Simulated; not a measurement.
# Ge4Ba2Ir2Ca3NP, a composed functional: a self-consistent calculation at fixed positions

Program: an electronic-structure code (development build), plane waves with its own PAW datasets. The cell is a stack of two films. It was generated, and needn't be a real material.

## Input

Lengths are in Å, energies in eV and positions fractional. Keys for the starting density, mixing and convergence are left out.

```yaml
crystal:
  lattice:
    - [4.38365, 0.074303, -0.011461]
    - [-0.073976, -4.377433, -0.002578]
    - [-0.035665, 0.008058, 14.037975]
  atoms:
    - { symbol: Ge, position: [0.284628, 0.270148, 0.366173] }
    - { symbol: Ge, position: [0.288126, 0.760825, 0.275572] }
    - { symbol: Ba, position: [0.793438, 0.26819, 0.20349] }
    - { symbol: Ba, position: [0.760256, 0.762106, 0.449313] }
    - { symbol: Ge, position: [0.287631, 0.279137, 0.04005] }
    - { symbol: Ge, position: [0.791505, 0.771328, 0.034598] }
    - { symbol: Ir, position: [0.288592, 0.277207, 0.526112] }
    - { symbol: Ir, position: [0.289337, 0.771698, 0.115085] }
    - { symbol: Ca, position: [0.799772, 0.33829, 0.87096] }
    - { symbol: Ca, position: [0.788203, 0.841075, 0.695156] }
    - { symbol: Ca, position: [0.295852, 0.355742, 0.694714] }
    - { symbol: "N", position: [0.793611, 0.330818, 0.697099] }
    - { symbol: P, position: [0.289925, 0.851127, 0.876071] }
kpoints:
  mp_grid: { grid: [4, 4, 2], shift: [0.5, 0.0, 0.0] }
magnetization:
  spin_polarized: false
scf:
  occupations: { method: fermi_dirac, width: 0.014 }
  lower_state_search: "off"
hamiltonian:
  pseudopotentials: { kind: paw }
  xc: { exchange: { rpbe: 0.74, pbe: 0.26 }, correlation: vwn5 }
basis:
  ecutwfc: 420
```

## Result

- Free energy: -60145.3782 eV per cell, -4626.5676 eV per atom (its zero depends on the PAW datasets)
- Energy extrapolated to zero smearing: -60145.3741 eV per cell
- Valence electrons: 150
- k-points at the start of the run: 16
- Spin: not polarised

Electrons near each atom are the smooth valence density's integral over a sphere (radii in Å: Ge 1.40, Ba 1.40, Ir 1.40, Ca 1.40, N 1.02, P 1.39). The spheres may overlap, only waves up to 11 Å⁻¹ are summed, and the values aren't ionic charges.

| Atom | Electrons |
|---|---|
| Ge 1 | 13.42 |
| Ge 2 | 13.42 |
| Ba 3 | 7.64 |
| Ba 4 | 7.50 |
| Ge 5 | 13.12 |
| Ge 6 | 13.07 |
| Ir 7 | 16.17 |
| Ir 8 | 16.46 |
| Ca 9 | 8.54 |
| Ca 10 | 8.80 |
| Ca 11 | 9.06 |
| N 12 | 4.94 |
| P 13 | 4.35 |

Long-wave Fourier components of the smooth valence density, as its integral over the cell times exp(-iG·r), in electrons:

| h k l | d, Å | Re | Im |
|---|---|---|---|
| 0 0 1 | 14.038 | 7.03 | -17.2 |
| 0 0 2 | 7.019 | 7.92 | -15.7 |
| 0 0 3 | 4.679 | 13.5 | -20.2 |
| 1 0 0 | 4.382 | -7.10 | -28.5 |
| 0 1 0 | 4.375 | -6.61 | -7.09 |
| 1 0 -1 | 4.189 | 29.6 | 3.25 |
| 0 1 -1 | 4.179 | -12.5 | 24.5 |
| 1 0 1 | 4.176 | -21.9 | 16.1 |
| 0 1 1 | 4.176 | 18.3 | 15.5 |
| 1 0 -2 | 3.726 | 1.82 | -5.77 |
| 0 1 -2 | 3.715 | -10.2 | -6.23 |
| 0 1 2 | 3.711 | 10.6 | -9.16 |
| 1 0 2 | 3.708 | -5.22 | -3.61 |
| 0 0 4 | 3.510 | 6.32 | -11.1 |

This state isn't known to be the ground state.
